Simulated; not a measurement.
# In3Ni2, r2SCAN: a self-consistent calculation at fixed positions

Program: an electronic-structure code (development build), plane waves with its own PAW datasets. The cell is strained, with displaced atoms. It was generated, and needn't be a real material.

## Input

Lengths are in Å, energies in eV and positions fractional. Keys for the starting density, mixing and convergence are left out.

```yaml
crystal:
  lattice:
    - [2.1703, 3.560722, -0.016483]
    - [-2.274076, 3.620637, -0.094791]
    - [0.094515, -0.077541, 4.985662]
  atoms:
    - { symbol: In, position: [0.965617, 0.04458, 0.959433] }
    - { symbol: In, position: [0.338743, 0.368715, 0.594704] }
    - { symbol: In, position: [0.747116, 0.630005, 0.366899] }
    - { symbol: Ni, position: [0.32439, 0.289856, 0.126555] }
    - { symbol: Ni, position: [0.670284, 0.693735, 0.846106] }
kpoints:
  mp_grid: { grid: [5, 5, 4], shift: [0.0, 0.0, 0.0] }
magnetization:
  spin_polarized: false
scf:
  occupations: { method: fermi_dirac }
  lower_state_search: "off"
hamiltonian:
  pseudopotentials: { kind: paw }
  xc: r2scan
basis:
  ecutwfc: 500
```

## Result

- Free energy: -28525.2837 eV per cell, -5705.0567 eV per atom (its zero depends on the PAW datasets)
- Energy extrapolated to zero smearing: -28525.2573 eV per cell
- Valence electrons: 75
- k-points at the start of the run: 51
- Spin: not polarised

Electrons near each atom are the smooth valence density's integral over a sphere (radii in Å: In 1.40, Ni 1.38). The spheres may overlap, only waves up to 11 Å⁻¹ are summed, and the values aren't ionic charges.

| Atom | Electrons |
|---|---|
| In 1 | 11.87 |
| In 2 | 11.86 |
| In 3 | 11.88 |
| Ni 4 | 18.10 |
| Ni 5 | 18.04 |

Long-wave Fourier components of the smooth valence density, as the integral over the cell of the density times exp(-iG·r), in electrons:

| h k l | d, Å | Re | Im |
|---|---|---|---|
| 0 0 1 | 4.981 | 15.0 | 2.48 |
| 0 1 0 | 3.823 | -12.6 | -3.02 |
| 1 0 0 | 3.731 | -10.1 | 3.01 |
| 1 1 0 | 3.588 | -20.8 | 0.32 |
| 0 1 -1 | 3.104 | 22.6 | -4.55 |
| 1 0 1 | 3.007 | -7.32 | -1.21 |
| 0 1 1 | 2.966 | -2.70 | -1.81 |
| 1 0 -1 | 2.966 | 12.3 | 1.35 |
| 1 1 -1 | 2.954 | -6.83 | -7.22 |
| 1 1 1 | 2.871 | 7.08 | 2.17 |
| 0 0 2 | 2.491 | 2.56 | 2.70 |
| 1 -1 0 | 2.220 | 36.5 | -0.83 |
| 0 1 -2 | 2.133 | 31.7 | -7.86 |
| 1 2 0 | 2.130 | 34.0 | -2.01 |

This state isn't known to be the ground state. Spin polarisation was switched off, and a magnetic state may lie much lower.
